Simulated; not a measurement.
# CoAu2B2, a composed functional: a self-consistent calculation at fixed positions

Program: an electronic-structure code (development build), plane waves with its own PAW datasets. The cell is a known structure type with other elements put in, then strained and with its atoms displaced. It was generated, and needn't be a real material.

## Input

Lengths are in Å, energies in eV and positions fractional. Keys for the starting density, mixing and convergence are left out.

```yaml
crystal:
  lattice:
    - [-0.039709, -0.04052, 3.339874]
    - [3.693522, -2.401883, 1.654827]
    - [3.728319, 2.394268, -1.743257]
  atoms:
    - { symbol: Co, position: [0.028666, 0.995542, 0.041551] }
    - { symbol: Au, position: [0.552207, 0.737723, 0.748566] }
    - { symbol: Au, position: [0.508136, 0.272574, 0.320333] }
    - { symbol: B, position: [0.828032, 0.671014, 0.289605] }
    - { symbol: B, position: [0.227696, 0.288935, 0.746145] }
kpoints:
  mp_grid: { grid: [4, 3, 3], shift: [0, 0, 0] }
magnetization:
  spin_polarized: false
scf:
  occupations: { method: cold, width: 0.0103 }
hamiltonian:
  pseudopotentials: { kind: paw }
  xc: { preset: r2scan0, exx: 0.132 }
basis:
  ecutwfc: 500
```

## Result

The hybrid ran on the mesh above. Its free energy and density were then corrected to a 7×5×5 mesh, by adding the change that an r2SCAN run showed between the two meshes.

- Free energy: -31762.7535 eV per cell, -6352.5507 eV per atom (its zero depends on the PAW datasets)
- Valence electrons: 61
- k-points at the start of the run: 19
- Spin: not polarised

Electrons near each atom are the smooth valence density's integral over a sphere (radii in Å: Co 1.39, Au 1.40, B 1.15). The spheres may overlap, only waves up to 11 Å⁻¹ are summed, and the values aren't ionic charges.

| Atom | Electrons |
|---|---|
| Co 1 | 17.13 |
| Au 2 | 18.02 |
| Au 3 | 18.03 |
| B 4 | 2.72 |
| B 5 | 2.62 |

Long-wave Fourier components of the smooth valence density, as its integral over the cell times exp(-iG·r), in electrons:

| h k l | d, Å | Re | Im |
|---|---|---|---|
| 0 1 0 | 4.008 | 9.82 | 0.34 |
| 0 0 1 | 3.999 | 7.08 | -2.26 |
| 0 1 1 | 3.710 | -8.16 | 3.21 |
| 1 0 -1 | 3.072 | 18.7 | 1.44 |
| 1 1 0 | 3.018 | 9.29 | -1.63 |
| 1 1 -1 | 2.764 | -8.50 | 1.45 |
| 1 0 0 | 2.701 | -8.18 | 1.71 |
| 0 1 -1 | 2.377 | 27.1 | 6.13 |
| 1 0 -2 | 2.236 | 23.4 | 6.90 |
| 1 -1 -1 | 2.206 | 25.6 | 1.32 |
| 1 2 0 | 2.197 | 26.6 | -5.37 |
| 0 2 1 | 2.196 | 16.2 | -4.19 |
| 0 1 2 | 2.192 | 17.0 | -8.84 |
| 1 1 1 | 2.163 | 23.7 | -10.8 |

This state isn't known to be the ground state.
